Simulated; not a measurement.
# YPd2Si2, r2SCAN: a self-consistent calculation at fixed positions

Program: an electronic-structure code (development build), plane waves with its own PAW datasets. The cell is disordered. It was generated, and needn't be a real material.

## Input

Lengths are in Å, energies in eV and positions fractional. Keys for the starting density, mixing and convergence are left out.

```yaml
crystal:
  lattice:
    - [4.87183, 0.565397, -0.412391]
    - [-0.112422, 4.216077, 0.159108]
    - [0.771897, 0.168135, 4.372084]
  atoms:
    - { symbol: "Y", position: [0.077822, 0.327182, 0.233746] }
    - { symbol: Pd, position: [0.526611, 0.4977, 0.568739] }
    - { symbol: Pd, position: [0.627276, 0.971771, 0.096485] }
    - { symbol: Si, position: [0.294741, 0.009007, 0.724967] }
    - { symbol: Si, position: [0.944602, 0.69187, 0.725087] }
kpoints:
  mp_grid: { grid: [4, 4, 4], shift: [0.0, 0.0, 0.0] }
magnetization:
  spin_polarized: false
scf:
  occupations: { method: fermi_dirac }
  lower_state_search: "off"
hamiltonian:
  pseudopotentials: { kind: paw }
  xc: r2scan
basis:
  ecutwfc: 500
```

## Result

- Free energy: -19111.1773 eV per cell, -3822.2355 eV per atom (its zero depends on the PAW datasets)
- Energy extrapolated to zero smearing: -19111.1354 eV per cell
- Valence electrons: 55
- k-points at the start of the run: 36
- Spin: not polarised

Electrons near each atom are the smooth valence density's integral over a sphere (radii in Å: Y 1.40, Pd 1.40, Si 1.40). The spheres may overlap, only waves up to 11 Å⁻¹ are summed, and the values aren't ionic charges.

| Atom | Electrons |
|---|---|
| Y 1 | 9.02 |
| Pd 2 | 17.44 |
| Pd 3 | 17.35 |
| Si 4 | 3.68 |
| Si 5 | 3.57 |

Long-wave Fourier components of the smooth valence density, as its integral over the cell times exp(-iG·r), in electrons:

| h k l | d, Å | Re | Im |
|---|---|---|---|
| 1 0 0 | 4.885 | -16.8 | 8.10 |
| 0 0 1 | 4.415 | -1.19 | -5.19 |
| 0 1 0 | 4.197 | -2.24 | -2.21 |
| 1 0 1 | 3.429 | 6.95 | 1.08 |
| 1 1 0 | 3.316 | -4.02 | 1.82 |
| 0 1 1 | 3.142 | 15.8 | -7.24 |
| 1 0 -1 | 3.140 | 1.93 | 9.35 |
| 1 -1 0 | 3.066 | 4.80 | 10.7 |
| 0 1 -1 | 2.951 | 23.6 | 9.52 |
| 1 1 1 | 2.803 | -15.7 | 19.4 |
| 1 -1 1 | 2.529 | -2.82 | 16.1 |
| 1 1 -1 | 2.522 | -17.5 | -5.80 |
| 1 -1 -1 | 2.507 | -23.8 | 1.86 |
| 2 0 0 | 2.442 | 11.1 | -15.6 |

This state isn't known to be the ground state.
